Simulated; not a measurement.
# O4Ag4Rb4, PBE: a self-consistent calculation at fixed positions

Program: an electronic-structure code (development build), plane waves with its own PAW datasets. The cell is strained, with displaced atoms. It was generated, and needn't be a real material.

## Input

Lengths are in Å, energies in eV and positions fractional. Keys for the starting density, mixing and convergence are left out.

```yaml
crystal:
  lattice:
    - [0.09875, 0.174895, 5.471102]
    - [5.012357, -4.929901, 2.669252]
    - [4.990424, 5.006718, -2.497293]
  atoms:
    - { symbol: O, position: [0.214815, 0.808272, 0.7703] }
    - { symbol: O, position: [0.989959, 0.770562, 0.233959] }
    - { symbol: O, position: [0.22284, 0.244166, 0.200325] }
    - { symbol: O, position: [0.541766, 0.204339, 0.794641] }
    - { symbol: Ag, position: [0.133573, 0.493777, 0.209707] }
    - { symbol: Ag, position: [0.384191, 0.200005, 0.530001] }
    - { symbol: Ag, position: [0.42043, 0.494015, 0.783993] }
    - { symbol: Ag, position: [0.117377, 0.766885, 0.507485] }
    - { symbol: Rb, position: [0.766313, 0.170169, 0.161424] }
    - { symbol: Rb, position: [0.107329, 0.203479, 0.812368] }
    - { symbol: Rb, position: [0.726796, 0.801299, 0.822972] }
    - { symbol: Rb, position: [0.459407, 0.799351, 0.202289] }
kpoints:
  mp_grid: { grid: [4, 3, 3], shift: [0.5, 0.0, 0.5] }
magnetization:
  spin_polarized: false
scf:
  occupations: { method: gaussian, width: 0.1257 }
  lower_state_search: "off"
hamiltonian:
  pseudopotentials: { kind: paw }
  xc: pbe
basis:
  ecutwfc: 420
```

## Result

- Free energy: -45698.0191 eV per cell, -3808.1683 eV per atom (its zero depends on the PAW datasets)
- Energy extrapolated to zero smearing: -45698.0191 eV per cell
- Valence electrons: 136
- k-points at the start of the run: 18
- Spin: not polarised

Electrons near each atom are the smooth valence density's integral over a sphere (radii in Å: O 0.95, Ag 1.40, Rb 1.40). The spheres may overlap, only waves up to 11 Å⁻¹ are summed, and the values aren't ionic charges.

| Atom | Electrons |
|---|---|
| O 1 | 5.62 |
| O 2 | 5.69 |
| O 3 | 5.70 |
| O 4 | 5.68 |
| Ag 5 | 18.80 |
| Ag 6 | 18.24 |
| Ag 7 | 18.14 |
| Ag 8 | 18.53 |
| Rb 9 | 7.52 |
| Rb 10 | 7.57 |
| Rb 11 | 7.51 |
| Rb 12 | 7.50 |

Long-wave Fourier components of the smooth valence density, as the integral over the cell of the density times exp(-iG·r), in electrons:

| h k l | d, Å | Re | Im |
|---|---|---|---|
| 0 0 1 | 7.153 | -9.27 | 4.40 |
| 0 1 0 | 7.056 | -12.4 | -0.26 |
| 0 1 -1 | 5.048 | -13.0 | -6.58 |
| 0 1 1 | 4.999 | -5.86 | -1.57 |
| 1 0 0 | 4.932 | -2.55 | -43.3 |
| 1 1 0 | 4.864 | -2.06 | 38.9 |
| 1 0 -1 | 4.724 | -0.31 | 45.5 |
| 1 1 -1 | 4.684 | -1.39 | -34.2 |
| 1 0 1 | 3.615 | -1.31 | -8.43 |
| 1 1 1 | 3.579 | 1.43 | 6.02 |
| 0 0 2 | 3.576 | -29.2 | -7.33 |
| 1 -1 0 | 3.533 | 1.97 | -5.99 |
| 0 2 0 | 3.528 | -29.7 | -2.71 |
| 1 2 0 | 3.458 | -4.46 | 10.4 |

This state isn't known to be the ground state.
